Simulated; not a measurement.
# Sn8O15P, r2SCAN: a self-consistent calculation at fixed positions

Program: an electronic-structure code (development build), plane waves with its own PAW datasets. The cell is a crystal's, with a point defect. It was generated, and needn't be a real material.

## Input

Lengths are in Å, energies in eV and positions fractional. Keys for the starting density, mixing and convergence are left out.

```yaml
crystal:
  lattice:
    - [4.71454963, 4.71454963, 0.0]
    - [-4.71454963, 4.71454963, 0.0]
    - [0.0, 0.0, 6.22320551]
  atoms:
    - { symbol: Sn, position: [0.0, 0.0, 0.0] }
    - { symbol: Sn, position: [0.0, 0.0, 0.5] }
    - { symbol: Sn, position: [0.5, 0.5, 0.0] }
    - { symbol: Sn, position: [0.5, 0.5, 0.5] }
    - { symbol: Sn, position: [0.5, 0.0, 0.25] }
    - { symbol: Sn, position: [0.5, 0.0, 0.75] }
    - { symbol: Sn, position: [0.0, 0.5, 0.25] }
    - { symbol: Sn, position: [0.0, 0.5, 0.75] }
    - { symbol: O, position: [0.304, 0.0, 0.0] }
    - { symbol: O, position: [0.304, 0.0, 0.5] }
    - { symbol: O, position: [0.804, 0.5, 0.0] }
    - { symbol: O, position: [0.804, 0.5, 0.5] }
    - { symbol: O, position: [0.696, 0.0, 0.0] }
    - { symbol: O, position: [0.696, 0.0, 0.5] }
    - { symbol: O, position: [0.196, 0.5, 0.0] }
    - { symbol: O, position: [0.196, 0.5, 0.5] }
    - { symbol: O, position: [0.5, 0.696, 0.25] }
    - { symbol: O, position: [0.5, 0.696, 0.75] }
    - { symbol: O, position: [0.0, 0.196, 0.25] }
    - { symbol: O, position: [0.0, 0.196, 0.75] }
    - { symbol: O, position: [0.5, 0.304, 0.25] }
    - { symbol: O, position: [0.5, 0.304, 0.75] }
    - { symbol: O, position: [0.0, 0.804, 0.25] }
    - { symbol: P, position: [0.0, 0.804, 0.75], spin: 1.0 }
kpoints:
  mp_grid: { grid: [3, 3, 3], shift: [0.0, 0.0, 0.5] }
magnetization:
  spin_polarized: true
scf:
  occupations: { method: fermi_dirac, width: 0.026 }
hamiltonian:
  pseudopotentials: { kind: paw }
  xc: r2scan
basis:
  ecutwfc: 500
```

## Result

- Free energy: -57590.0708 eV per cell, -2399.5863 eV per atom (its zero depends on the PAW datasets)
- Energy extrapolated to zero smearing: -57590.0708 eV per cell
- Valence electrons: 207
- k-points at the start of the run: 8
- Spin: collinear

Electrons near each atom are the smooth valence density's integral over a sphere (radii in Å: Sn 1.40, O 0.95, P 1.39). The spheres may overlap, only waves up to 11 Å⁻¹ are summed, and the values aren't ionic charges. The spin moments are the program's own, from other spheres that don't overlap.

| Atom | Electrons | Spin moment, μB |
|---|---|---|
| Sn 1 | 13.24 | 0.00 |
| Sn 2 | 13.24 | 0.00 |
| Sn 3 | 12.86 | 0.00 |
| Sn 4 | 12.86 | 0.00 |
| Sn 5 | 12.86 | 0.00 |
| Sn 6 | 12.87 | 0.00 |
| Sn 7 | 12.86 | 0.00 |
| Sn 8 | 13.25 | 0.00 |
| O 9 | 5.86 | 0.03 |
| O 10 | 5.86 | 0.03 |
| O 11 | 5.86 | 0.02 |
| O 12 | 5.86 | 0.02 |
| O 13 | 5.86 | 0.03 |
| O 14 | 5.86 | 0.03 |
| O 15 | 5.86 | 0.02 |
| O 16 | 5.86 | 0.02 |
| O 17 | 5.85 | 0.00 |
| O 18 | 5.86 | 0.01 |
| O 19 | 5.85 | 0.01 |
| O 20 | 5.87 | 0.01 |
| O 21 | 5.85 | 0.01 |
| O 22 | 5.86 | 0.00 |
| O 23 | 5.87 | -0.01 |
| P 24 | 6.12 | 0.29 |

Long-wave Fourier components of the smooth valence density, as its integral over the cell times exp(-iG·r), in electrons:

| h k l | d, Å | Re | Im |
|---|---|---|---|
| 0 1 0 | 6.667 | -0.52 | -1.51 |
| 1 0 0 | 6.667 | -1.51 | 0.00 |
| 0 0 1 | 6.223 | 0.00 | -1.69 |
| 1 1 0 | 4.715 | -0.63 | -1.81 |
| 1 -1 0 | 4.715 | -0.63 | 1.81 |
| 0 1 1 | 4.549 | 2.02 | -0.68 |
| 0 1 -1 | 4.549 | -2.02 | 0.68 |
| 1 0 1 | 4.549 | 0.00 | -1.99 |
| 1 0 -1 | 4.549 | 0.00 | 1.99 |
| 1 1 1 | 3.758 | 2.20 | -0.77 |
| 1 1 -1 | 3.758 | -2.20 | 0.77 |
| 1 -1 1 | 3.758 | -2.20 | -0.77 |
| 1 -1 -1 | 3.758 | 2.20 | 0.77 |
| 0 2 0 | 3.334 | 79.8 | -1.54 |

This state isn't known to be the ground state.
